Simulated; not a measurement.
# Se6Tl6B2, r2SCAN: a self-consistent calculation at fixed positions

Program: an electronic-structure code (development build), plane waves with its own PAW datasets. The cell is a crystal's, with a point defect. It was generated, and needn't be a real material. It carries a charge of -2 e.

## Input

Lengths are in Å, energies in eV and positions fractional. Keys for the starting density, mixing and convergence are left out.

```yaml
crystal:
  lattice:
    - [5.377178, 0.058713, -0.205272]
    - [0.106895, 10.138513, 0.064893]
    - [-1.128675, 0.034063, 6.531966]
  atoms:
    - { symbol: Se, position: [0.715855, 0.244003, 0.445291] }
    - { symbol: Tl, position: [0.334468, 0.745818, 0.558589] }
    - { symbol: Se, position: [0.233091, 0.077115, 0.182173] }
    - { symbol: Se, position: [0.715356, 0.592488, 0.827716] }
    - { symbol: Se, position: [0.767488, 0.915163, 0.847499] }
    - { symbol: Se, position: [0.255193, 0.41744, 0.170007] }
    - { symbol: Tl, position: [0.73545, 0.556453, 0.3455] }
    - { symbol: Tl, position: [0.238001, 0.071975, 0.660748] }
    - { symbol: Tl, position: [0.2556, 0.452896, 0.658428] }
    - { symbol: Se, position: [0.711909, 0.945036, 0.301771] }
    - { symbol: Tl, position: [0.783818, 0.246862, 0.97627] }
    - { symbol: Tl, position: [0.186445, 0.760408, 0.015186] }
    - { symbol: B, position: [0.39272, 0.267425, 0.254658] }
    - { symbol: B, position: [0.622582, 0.755699, 0.748224] }
kpoints:
  mp_grid: { grid: [4, 2, 3], shift: [0.5, 0.5, 0.0] }
magnetization:
  spin_polarized: false
scf:
  occupations: { method: fermi_dirac }
  lower_state_search: "off"
hamiltonian:
  pseudopotentials: { kind: paw }
  xc: r2scan
total_charge: -2
basis:
  ecutwfc: 500
```

## Result

- Free energy: -101912.4754 eV per cell, -7279.4625 eV per atom (its zero depends on the PAW datasets)
- Energy extrapolated to zero smearing: -101912.3990 eV per cell
- Valence electrons: 182
- k-points at the start of the run: 12
- Spin: not polarised

Electrons near each atom are the smooth valence density's integral over a sphere (radii in Å: Se 1.40, Tl 1.40, B 1.15). The spheres may overlap, only waves up to 11 Å⁻¹ are summed, and the values aren't ionic charges.

| Atom | Electrons |
|---|---|
| Se 1 | 15.24 |
| Tl 2 | 11.79 |
| Se 3 | 15.06 |
| Se 4 | 15.50 |
| Se 5 | 15.29 |
| Se 6 | 15.51 |
| Tl 7 | 11.27 |
| Tl 8 | 11.22 |
| Tl 9 | 11.30 |
| Se 10 | 14.86 |
| Tl 11 | 11.25 |
| Tl 12 | 11.30 |
| B 13 | 3.33 |
| B 14 | 3.95 |

Long-wave Fourier components of the smooth valence density, as the integral over the cell of the density times exp(-iG·r), in electrons:

| h k l | d, Å | Re | Im |
|---|---|---|---|
| 0 1 0 | 10.136 | 4.22 | -1.12 |
| 0 0 1 | 6.484 | 3.10 | -5.98 |
| 0 1 1 | 5.498 | -18.3 | -0.33 |
| 0 1 -1 | 5.427 | 24.4 | 11.8 |
| 1 0 0 | 5.263 | -9.73 | 8.52 |
| 0 2 0 | 5.068 | 11.4 | -0.09 |
| 1 1 0 | 4.717 | -0.05 | 1.68 |
| 1 -1 0 | 4.626 | 9.20 | 7.97 |
| 1 0 -1 | 4.578 | 21.5 | -2.59 |
| 1 1 -1 | 4.189 | -14.4 | 1.20 |
| 1 -1 -1 | 4.156 | 12.4 | -6.47 |
| 0 2 1 | 4.021 | 7.05 | -0.65 |
| 0 2 -1 | 3.965 | -5.14 | 11.8 |
| 1 0 1 | 3.725 | 4.71 | -1.26 |

This state isn't known to be the ground state.
